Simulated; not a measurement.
# Ni2Br2As2O9, BLYP: a self-consistent calculation at fixed positions

Program: an electronic-structure code (development build), plane waves with its own PAW datasets. The cell is a crystal's, with a point defect. It was generated, and needn't be a real material.

## Input

Lengths are in Å, energies in eV and positions fractional. Keys for the starting density, mixing and convergence are left out.

```yaml
crystal:
  lattice:
    - [6.598122, 0.007901, -0.004866]
    - [-2.415399, 6.274815, 0.002537]
    - [-0.490753, -1.863404, 4.783145]
  atoms:
    - { symbol: Ni, position: [0.358647, 0.734982, 0.827803] }
    - { symbol: Ni, position: [0.63254, 0.260212, 0.183367] }
    - { symbol: Br, position: [0.236995, 0.971208, 0.424809] }
    - { symbol: Br, position: [0.763235, 0.028428, 0.601286] }
    - { symbol: As, position: [0.18821, 0.387901, 0.156233] }
    - { symbol: As, position: [0.819842, 0.61536, 0.837226] }
    - { symbol: O, position: [0.497514, 0.044939, 0.779427] }
    - { symbol: O, position: [0.501059, 0.953042, 0.2312] }
    - { symbol: O, position: [0.223607, 0.627031, 0.409366] }
    - { symbol: O, position: [0.774565, 0.367442, 0.588842] }
    - { symbol: O, position: [0.230565, 0.415757, 0.857322] }
    - { symbol: O, position: [0.756423, 0.57723, 0.12524] }
    - { symbol: O, position: [0.909776, 0.194225, 0.082766] }
    - { symbol: O, position: [0.078561, 0.787458, 0.916231] }
    - { symbol: O, position: [0.337687, 0.270098, 0.265566] }
kpoints:
  mp_grid: { grid: [3, 3, 4], shift: [0.5, 0.0, 0.5] }
magnetization:
  spin_polarized: false
scf:
  occupations: { method: fermi_dirac }
  lower_state_search: "off"
hamiltonian:
  pseudopotentials: { kind: paw }
  xc: blyp
basis:
  ecutwfc: 420
```

## Result

- Free energy: -32124.4395 eV per cell, -2141.6293 eV per atom (its zero depends on the PAW datasets)
- Energy extrapolated to zero smearing: -32124.2791 eV per cell
- Valence electrons: 134
- k-points at the start of the run: 18
- Spin: not polarised

Electrons near each atom are the smooth valence density's integral over a sphere (radii in Å: Ni 1.38, Br 1.40, As 1.40, O 0.95). The spheres may overlap, only waves up to 11 Å⁻¹ are summed, and the values aren't ionic charges.

| Atom | Electrons |
|---|---|
| Ni 1 | 17.54 |
| Ni 2 | 17.68 |
| Br 3 | 5.88 |
| Br 4 | 5.91 |
| As 5 | 17.11 |
| As 6 | 16.51 |
| O 7 | 5.51 |
| O 8 | 5.49 |
| O 9 | 5.79 |
| O 10 | 5.77 |
| O 11 | 5.78 |
| O 12 | 5.75 |
| O 13 | 5.68 |
| O 14 | 5.83 |
| O 15 | 5.82 |

Long-wave Fourier components of the smooth valence density, as its integral over the cell times exp(-iG·r), in electrons:

| h k l | d, Å | Re | Im |
|---|---|---|---|
| 1 0 0 | 5.995 | -11.7 | -5.23 |
| 0 1 0 | 5.850 | -16.1 | -5.40 |
| 1 -1 0 | 5.442 | -28.6 | -2.43 |
| 0 0 1 | 4.783 | 27.4 | -4.48 |
| 0 1 -1 | 4.613 | 25.4 | 1.18 |
| 1 0 -1 | 4.245 | 2.40 | -4.71 |
| 1 -1 1 | 3.847 | -2.04 | -3.80 |
| 1 1 0 | 3.529 | 0.20 | 5.12 |
| 1 1 -1 | 3.491 | -19.8 | -2.47 |
| 1 -1 -1 | 3.383 | 3.52 | 5.26 |
| 1 0 1 | 3.379 | 1.31 | 4.19 |
| 2 -1 0 | 3.263 | 53.1 | -1.85 |
| 1 -2 0 | 3.192 | -11.5 | 5.02 |
| 0 1 1 | 3.180 | -45.3 | 1.52 |

This state isn't known to be the ground state.
